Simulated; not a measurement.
# Ga4H4Sr2, r2SCAN: a self-consistent calculation at fixed positions

Program: an electronic-structure code (development build), plane waves with its own PAW datasets. The cell is strained, with displaced atoms. It was generated, and needn't be a real material.

## Input

Lengths are in Å, energies in eV and positions fractional. Keys for the starting density, mixing and convergence are left out.

```yaml
crystal:
  lattice:
    - [6.458166, 3.873974, -0.001768]
    - [-2.026893, 3.656033, -0.017585]
    - [0.008459, -0.016835, 4.529095]
  atoms:
    - { symbol: Ga, position: [0.171628, 0.52445, 0.454614] }
    - { symbol: Ga, position: [0.662044, 0.98196, 0.424114] }
    - { symbol: Ga, position: [0.337202, 0.968126, 0.519426] }
    - { symbol: Ga, position: [0.790819, 0.500424, 0.519019] }
    - { symbol: H, position: [0.175358, 0.513505, 0.085429] }
    - { symbol: H, position: [0.654899, 0.007831, 0.057724] }
    - { symbol: H, position: [0.33623, 0.002304, 0.896245] }
    - { symbol: H, position: [0.801883, 0.534673, 0.89393] }
    - { symbol: Sr, position: [0.991524, 0.012398, 0.025777] }
    - { symbol: Sr, position: [0.512153, 0.507477, 0.997956] }
kpoints:
  mp_grid: { grid: [3, 4, 4], shift: [0.5, 0.5, 0.0] }
magnetization:
  spin_polarized: false
scf:
  occupations: { method: fermi_dirac }
  lower_state_search: "off"
hamiltonian:
  pseudopotentials: { kind: paw }
  xc: r2scan
basis:
  ecutwfc: 500
```

## Result

- Free energy: -22338.9528 eV per cell, -2233.8953 eV per atom (its zero depends on the PAW datasets)
- Energy extrapolated to zero smearing: -22338.9458 eV per cell
- Valence electrons: 76
- k-points at the start of the run: 24
- Spin: not polarised

Electrons near each atom are the smooth valence density's integral over a sphere (radii in Å: Ga 1.40, H 0.66, Sr 1.40). The spheres may overlap, only waves up to 11 Å⁻¹ are summed, and the values aren't ionic charges.

| Atom | Electrons |
|---|---|
| Ga 1 | 12.32 |
| Ga 2 | 12.56 |
| Ga 3 | 12.39 |
| Ga 4 | 12.39 |
| H 5 | 0.70 |
| H 6 | 0.71 |
| H 7 | 0.68 |
| H 8 | 0.70 |
| Sr 9 | 8.06 |
| Sr 10 | 8.16 |

Long-wave Fourier components of the smooth valence density, as the integral over the cell of the density times exp(-iG·r), in electrons:

| h k l | d, Å | Re | Im |
|---|---|---|---|
| 1 0 0 | 7.527 | -4.17 | 2.09 |
| 0 0 1 | 4.529 | -25.6 | -6.18 |
| 0 1 0 | 4.178 | -0.17 | 4.96 |
| 1 0 -1 | 3.881 | 1.27 | 1.00 |
| 1 0 1 | 3.880 | 3.73 | 0.19 |
| 2 0 0 | 3.763 | -14.0 | -4.01 |
| 1 1 0 | 3.707 | -5.81 | -2.60 |
| 1 -1 0 | 3.601 | -9.81 | 0.42 |
| 0 1 -1 | 3.084 | 0.24 | -1.77 |
| 0 1 1 | 3.058 | 1.29 | -6.48 |
| 2 0 -1 | 2.895 | 35.8 | 0.60 |
| 2 0 1 | 2.894 | 19.1 | 2.42 |
| 1 1 -1 | 2.879 | 11.6 | 0.20 |
| 1 1 1 | 2.858 | 29.2 | 4.00 |

This state isn't known to be the ground state.
